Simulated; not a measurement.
# Ga12Re2, r2SCAN: a self-consistent calculation at fixed positions

Program: an electronic-structure code (development build), plane waves with its own PAW datasets. The cell is a known structure type with other elements put in, at an estimated volume. It was generated, and needn't be a real material.

## Input

Lengths are in Å, energies in eV and positions fractional. Keys for the starting density, mixing and convergence are left out.

```yaml
crystal:
  lattice:
    - [5.784623, 0.0, 0.0]
    - [0.0, 5.784623, 0.0]
    - [0.0, 0.0, 7.415259]
  atoms:
    - { symbol: Ga, position: [0.0, 0.0, 0.167] }
    - { symbol: Ga, position: [0.0, 0.0, 0.833] }
    - { symbol: Ga, position: [0.5, 0.5, 0.833] }
    - { symbol: Ga, position: [0.5, 0.5, 0.167] }
    - { symbol: Ga, position: [0.187, 0.687, 0.35] }
    - { symbol: Ga, position: [0.313, 0.187, 0.35] }
    - { symbol: Ga, position: [0.813, 0.313, 0.35] }
    - { symbol: Ga, position: [0.687, 0.813, 0.35] }
    - { symbol: Ga, position: [0.187, 0.313, 0.65] }
    - { symbol: Ga, position: [0.313, 0.813, 0.65] }
    - { symbol: Ga, position: [0.813, 0.687, 0.65] }
    - { symbol: Ga, position: [0.687, 0.187, 0.65] }
    - { symbol: Re, position: [0.0, 0.5, 0.0] }
    - { symbol: Re, position: [0.5, 0.0, 0.0] }
kpoints:
  mp_grid: { grid: [3, 3, 3], shift: [0.0, 0.0, 0.0] }
magnetization:
  spin_polarized: false
scf:
  occupations: { method: fermi_dirac, width: 0.0153 }
  lower_state_search: "off"
hamiltonian:
  pseudopotentials: { kind: paw }
  xc: r2scan
basis:
  ecutwfc: 500
```

## Result

- Free energy: -67235.8472 eV per cell, -4802.5605 eV per atom (its zero depends on the PAW datasets)
- Energy extrapolated to zero smearing: -67235.8418 eV per cell
- Valence electrons: 186
- k-points at the start of the run: 6
- Spin: not polarised

Electrons near each atom are the smooth valence density's integral over a sphere (radii in Å: Ga 1.40, Re 1.40). The spheres may overlap, only waves up to 11 Å⁻¹ are summed, and the values aren't ionic charges.

| Atom | Electrons |
|---|---|
| Ga 1 | 12.25 |
| Ga 2 | 12.25 |
| Ga 3 | 12.25 |
| Ga 4 | 12.25 |
| Ga 5 | 12.11 |
| Ga 6 | 12.11 |
| Ga 7 | 12.11 |
| Ga 8 | 12.11 |
| Ga 9 | 12.11 |
| Ga 10 | 12.11 |
| Ga 11 | 12.11 |
| Ga 12 | 12.11 |
| Re 13 | 13.21 |
| Re 14 | 13.21 |

Long-wave Fourier components of the smooth valence density, as its integral over the cell times exp(-iG·r), in electrons:

| h k l | d, Å | Re | Im |
|---|---|---|---|
| 0 0 1 | 7.415 | -5.75 | 0.00 |
| 1 1 0 | 4.090 | 8.16 | 0.00 |
| 1 -1 0 | 4.090 | 8.16 | 0.00 |
| 0 0 2 | 3.708 | -25.2 | 0.00 |
| 1 1 1 | 3.582 | 7.25 | 0.00 |
| 1 1 -1 | 3.582 | 7.25 | 0.00 |
| 1 -1 1 | 3.582 | 7.25 | 0.00 |
| 1 -1 -1 | 3.582 | 7.25 | 0.00 |
| 0 2 0 | 2.892 | 1.28 | 0.00 |
| 2 0 0 | 2.892 | 1.28 | 0.00 |
| 1 1 2 | 2.747 | -29.0 | 0.00 |
| 1 1 -2 | 2.747 | -29.0 | 0.00 |
| 1 -1 2 | 2.747 | -29.0 | 0.00 |
| 1 -1 -2 | 2.747 | -29.0 | 0.00 |

This state isn't known to be the ground state.
